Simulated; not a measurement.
# Cu4O12V4, PBE +U: a self-consistent calculation at fixed positions

Program: an electronic-structure code (development build), plane waves with its own PAW datasets. The cell matches entry 1530636 of the Crystallography Open Database, at 0.982 times its volume per atom.

## Input

Lengths are in Å, energies in eV and positions fractional. Keys for the starting density, mixing and convergence are left out.

```yaml
crystal:
  lattice:
    - [2.46800593, -1.42490318, 9.33295876]
    - [-2.46800593, 1.42490318, 4.66647938]
    - [2.46800593, 4.27470953, 0.0]
  atoms:
    - { symbol: Cu, position: [0.14183, 0.14183, 0.0] }
    - { symbol: Cu, position: [0.64183, 0.14183, 0.5] }
    - { symbol: Cu, position: [0.35817, 0.85817, 0.5] }
    - { symbol: Cu, position: [0.85817, 0.85817, 0.0] }
    - { symbol: O, position: [0.257725, 0.71405, 0.189225] }
    - { symbol: O, position: [0.757725, 0.71405, 0.689225] }
    - { symbol: O, position: [0.391275, 0.44695, 0.677225] }
    - { symbol: O, position: [0.891275, 0.44695, 0.177225] }
    - { symbol: O, position: [0.0805, 0.0685, 0.63355] }
    - { symbol: O, position: [0.5805, 0.0685, 0.13355] }
    - { symbol: O, position: [0.242275, 0.28595, 0.310775] }
    - { symbol: O, position: [0.742275, 0.28595, 0.810775] }
    - { symbol: O, position: [0.108725, 0.55305, 0.822775] }
    - { symbol: O, position: [0.608725, 0.55305, 0.322775] }
    - { symbol: O, position: [0.4195, 0.9315, 0.86645] }
    - { symbol: O, position: [0.9195, 0.9315, 0.36645] }
    - { symbol: V, position: [0.35471, 0.35471, 0.0] }
    - { symbol: V, position: [0.85471, 0.35471, 0.5] }
    - { symbol: V, position: [0.14529, 0.64529, 0.5] }
    - { symbol: V, position: [0.64529, 0.64529, 0.0] }
kpoints:
  mp_grid: { grid: [3, 5, 4], shift: [0.5, 0.0, 0.5] }
magnetization:
  spin_polarized: true
scf:
  occupations: { method: fermi_dirac }
hamiltonian:
  pseudopotentials: { kind: paw }
  xc: pbe
  hubbard:
    projectors: all-electron-ortho-atomic
    sites:
      - { species: Cu, l: d, u_eff: 1.44 }
      - { species: V, l: d, u_eff: 2.92 }
total_charge: 1
basis:
  ecutwfc: 420
```

## Result

- Free energy: -44961.4887 eV per cell, -2248.0744 eV per atom (its zero depends on the PAW datasets)
- Energy extrapolated to zero smearing: -44961.3835 eV per cell
- Valence electrons: 199
- k-points at the start of the run: 30
- Spin: collinear
- Total spin moment of the cell: about -1.0 μB

Electrons near each atom are the smooth valence density's integral over a sphere (radii in Å: Cu 1.40, O 0.95, V 1.40). The spheres may overlap, only waves up to 11 Å⁻¹ are summed, and the values aren't ionic charges. The spin moments are the program's own, from other spheres that don't overlap.

| Atom | Electrons | Spin moment, μB |
|---|---|---|
| Cu 1 | 18.62 | -0.27 |
| Cu 2 | 18.62 | -0.27 |
| Cu 3 | 18.62 | -0.27 |
| Cu 4 | 18.62 | -0.27 |
| O 5 | 5.73 | -0.06 |
| O 6 | 5.73 | -0.06 |
| O 7 | 5.73 | -0.06 |
| O 8 | 5.73 | -0.06 |
| O 9 | 5.73 | -0.06 |
| O 10 | 5.73 | -0.06 |
| O 11 | 5.73 | -0.06 |
| O 12 | 5.73 | -0.06 |
| O 13 | 5.73 | -0.06 |
| O 14 | 5.73 | -0.06 |
| O 15 | 5.73 | -0.06 |
| O 16 | 5.73 | -0.06 |
| V 17 | 13.82 | 0.16 |
| V 18 | 13.82 | 0.16 |
| V 19 | 13.82 | 0.16 |
| V 20 | 13.82 | 0.16 |

Long-wave Fourier components of the smooth valence density, as its integral over the cell times exp(-iG·r), in electrons:

| h k l | d, Å | Re | Im |
|---|---|---|---|
| 2 1 0 | 4.667 | -13.5 | 0.00 |
| 0 1 0 | 4.088 | 11.5 | 0.00 |
| 1 0 1 | 4.088 | 11.5 | 0.00 |
| 1 0 -1 | 4.088 | 11.5 | 0.00 |
| 2 0 0 | 3.648 | -27.4 | 0.00 |
| 1 1 -1 | 3.648 | -27.4 | 0.00 |
| 1 1 1 | 3.648 | -27.4 | 0.00 |
| 2 2 0 | 2.708 | -73.6 | 0.00 |
| 3 1 1 | 2.708 | -73.6 | 0.00 |
| 3 1 -1 | 2.708 | -73.6 | 0.00 |
| 1 -1 1 | 2.468 | 58.4 | 0.00 |
| 1 -1 -1 | 2.468 | 58.4 | 0.00 |
| 0 0 2 | 2.468 | 58.4 | 0.00 |
| 4 1 0 | 2.342 | -6.11 | 0.00 |

This state isn't known to be the ground state.
